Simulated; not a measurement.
# F6IrBa, HSE06: a self-consistent calculation at fixed positions

Program: an electronic-structure code (development build), plane waves with its own PAW datasets. The system is an isolated atom, molecule or cluster in a periodic box.

## Input

Lengths are in Å, energies in eV and positions fractional. Keys for the starting density, mixing and convergence are left out.

```yaml
crystal:
  lattice:
    - [16.451819, 0.0, 0.0]
    - [0.0, 16.451819, 0.0]
    - [0.0, 0.0, 16.451819]
  atoms:
    - { symbol: F, position: [0.5, 0.5, 0.5] }
    - { symbol: Ir, position: [0.565242935, 0.55905511, 0.431008133], spin: 1 }
    - { symbol: F, position: [0.546721119, 0.645084874, 0.5] }
    - { symbol: F, position: [0.649007686, 0.532080741, 0.5] }
    - { symbol: F, position: [0.481478184, 0.58602948, 0.362016265] }
    - { symbol: F, position: [0.583764751, 0.473025347, 0.362016265] }
    - { symbol: Ba, position: [0.351590482, 0.435727513, 0.501135842] }
    - { symbol: F, position: [0.37013366, 0.596365566, 0.502243638] }
kpoints:
  mp_grid: { grid: [1, 1, 1], shift: [0, 0, 0] }
magnetization:
  spin_polarized: true
scf:
  occupations: { method: gaussian, width: 0.0132 }
hamiltonian:
  pseudopotentials: { kind: paw }
  xc: hse06
basis:
  ecutwfc: 420
```

## Result

- Free energy: -22735.6491 eV per cell, -2841.9561 eV per atom (its zero depends on the PAW datasets)
- Valence electrons: 69
- k-points at the start of the run: 1
- Spin: collinear
- Total spin moment of the cell: about 1.0 μB

Electrons near each atom are the smooth valence density's integral over a sphere (radii in Å: F 0.96, Ir 1.40, Ba 1.40). The spheres may overlap, only waves up to 11 Å⁻¹ are summed, and the values aren't ionic charges. The spin moments are the program's own, from other spheres that don't overlap.

| Atom | Electrons | Spin moment, μB |
|---|---|---|
| F 1 | 6.79 | -0.01 |
| Ir 2 | 17.11 | 0.48 |
| F 3 | 6.79 | 0.07 |
| F 4 | 6.80 | 0.06 |
| F 5 | 6.80 | 0.07 |
| F 6 | 6.80 | 0.06 |
| Ba 7 | 7.24 | 0.00 |
| F 8 | 6.63 | 0.00 |

Long-wave Fourier components of the smooth valence density, as its integral over the cell times exp(-iG·r), in electrons:

| h k l | d, Å | Re | Im |
|---|---|---|---|
| 0 0 1 | 16.452 | -61.4 | -17.5 |
| 0 1 0 | 16.452 | -60.8 | 16.5 |
| 1 0 0 | 16.452 | -56.6 | 4.92 |
| 0 1 1 | 11.633 | 58.0 | 1.13 |
| 0 1 -1 | 11.633 | 49.7 | -31.0 |
| 1 0 1 | 11.633 | 54.6 | 12.7 |
| 1 0 -1 | 11.633 | 45.0 | -19.5 |
| 1 1 0 | 11.633 | 46.4 | -20.2 |
| 1 -1 0 | 11.633 | 53.1 | 9.91 |
| 1 1 1 | 9.498 | -48.7 | 2.67 |
| 1 1 -1 | 9.498 | -31.4 | 31.7 |
| 1 -1 1 | 9.498 | -47.5 | -24.6 |
| 1 -1 -1 | 9.498 | -46.4 | 4.89 |
| 0 0 2 | 8.226 | 43.4 | 24.9 |

This state isn't known to be the ground state.
